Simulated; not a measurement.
# MgZnAg2, r2SCAN: a self-consistent calculation at fixed positions

Program: an electronic-structure code (development build), plane waves with its own PAW datasets. The cell is strained, with displaced atoms. It was generated, and needn't be a real material.

## Input

Lengths are in Å, energies in eV and positions fractional. Keys for the starting density, mixing and convergence are left out.

```yaml
crystal:
  lattice:
    - [0.006562, 3.228249, 3.227608]
    - [3.263498, -0.011511, 3.245681]
    - [3.251281, 3.234105, 0.000706]
  atoms:
    - { symbol: Mg, position: [0.999507, 0.990439, 0.985455] }
    - { symbol: Zn, position: [0.487694, 0.475017, 0.555753] }
    - { symbol: Ag, position: [0.250377, 0.239468, 0.243953] }
    - { symbol: Ag, position: [0.753832, 0.745337, 0.755648] }
kpoints:
  mp_grid: { grid: [5, 5, 5], shift: [0.5, 0.5, 0.5] }
magnetization:
  spin_polarized: false
scf:
  occupations: { method: fermi_dirac }
  lower_state_search: "off"
hamiltonian:
  pseudopotentials: { kind: paw }
  xc: r2scan
basis:
  ecutwfc: 500
```

## Result

- Free energy: -20460.3930 eV per cell, -5115.0983 eV per atom (its zero depends on the PAW datasets)
- Energy extrapolated to zero smearing: -20460.3712 eV per cell
- Valence electrons: 60
- k-points at the start of the run: 63
- Spin: not polarised

Electrons near each atom are the smooth valence density's integral over a sphere (radii in Å: Mg 1.40, Zn 1.40, Ag 1.40). The spheres may overlap, only waves up to 11 Å⁻¹ are summed, and the values aren't ionic charges.

| Atom | Electrons |
|---|---|
| Mg 1 | 9.01 |
| Zn 2 | 11.17 |
| Ag 3 | 18.14 |
| Ag 4 | 18.15 |

Long-wave Fourier components of the smooth valence density, as its integral over the cell times exp(-iG·r), in electrons:

| h k l | d, Å | Re | Im |
|---|---|---|---|
| 0 1 0 | 3.760 | -1.01 | -0.98 |
| 1 1 1 | 3.742 | -3.59 | 2.23 |
| 0 0 1 | 3.741 | -0.03 | 3.95 |
| 1 0 0 | 3.732 | -1.30 | -0.70 |
| 0 1 1 | 3.254 | -10.7 | -1.90 |
| 1 0 1 | 3.237 | -10.8 | -1.36 |
| 1 1 0 | 3.236 | -10.7 | 1.60 |
| 1 2 1 | 2.301 | 32.8 | 3.26 |
| 1 -1 0 | 2.297 | 33.0 | -2.12 |
| 0 1 -1 | 2.295 | 32.1 | 4.16 |
| 1 1 2 | 2.293 | 31.9 | -0.95 |
| 1 0 -1 | 2.288 | 32.3 | 2.10 |
| 2 1 1 | 2.283 | 32.7 | 1.14 |
| 0 2 1 | 1.965 | -1.93 | 1.31 |

This state isn't known to be the ground state.
